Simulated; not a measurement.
# NBi, PBE: a self-consistent calculation at fixed positions

Program: an electronic-structure code (development build), plane waves with its own PAW datasets. The cell is a known structure type with other elements put in, at an estimated volume. It was generated, and needn't be a real material.

## Input

Lengths are in Å, energies in eV and positions fractional. Keys for the starting density, mixing and convergence are left out.

```yaml
crystal:
  lattice:
    - [0.0, 2.763829, 2.763829]
    - [2.763829, 0.0, 2.763829]
    - [2.763829, 2.763829, 0.0]
  atoms:
    - { symbol: "N", position: [0.0, 0.0, 0.0] }
    - { symbol: Bi, position: [0.5, 0.5, 0.5] }
kpoints:
  mp_grid: { grid: [6, 6, 6], shift: [0.0, 0.0, 0.0] }
magnetization:
  spin_polarized: false
scf:
  occupations: { method: cold, width: 0.0248 }
  lower_state_search: "off"
hamiltonian:
  pseudopotentials: { kind: paw }
  xc: pbe
basis:
  ecutwfc: 420
```

## Result

- Free energy: -12778.5016 eV per cell, -6389.2508 eV per atom (its zero depends on the PAW datasets)
- Energy extrapolated to zero smearing: -12778.5016 eV per cell
- Valence electrons: 20
- k-points at the start of the run: 16
- Spin: not polarised

Electrons near each atom are the smooth valence density's integral over a sphere (radii in Å: N 1.02, Bi 1.40). The spheres may overlap, only waves up to 11 Å⁻¹ are summed, and the values aren't ionic charges.

| Atom | Electrons |
|---|---|
| N 1 | 4.44 |
| Bi 2 | 12.49 |

Long-wave Fourier components of the smooth valence density, as its integral over the cell times exp(-iG·r), in electrons:

| h k l | d, Å | Re | Im |
|---|---|---|---|
| 0 0 1 | 3.191 | -4.75 | 0.00 |
| 0 1 0 | 3.191 | -4.75 | 0.00 |
| 1 0 0 | 3.191 | -4.75 | 0.00 |
| 1 1 1 | 3.191 | -4.75 | 0.00 |
| 0 1 1 | 2.764 | 10.3 | 0.00 |
| 1 0 1 | 2.764 | 10.3 | 0.00 |
| 1 1 0 | 2.764 | 10.3 | 0.00 |
| 0 1 -1 | 1.954 | 6.08 | 0.00 |
| 1 0 -1 | 1.954 | 6.08 | 0.00 |
| 1 1 2 | 1.954 | 6.08 | 0.00 |
| 1 2 1 | 1.954 | 6.08 | 0.00 |
| 1 -1 0 | 1.954 | 6.08 | 0.00 |
| 2 1 1 | 1.954 | 6.08 | 0.00 |
| 0 1 2 | 1.667 | -1.74 | 0.00 |

This state isn't known to be the ground state.
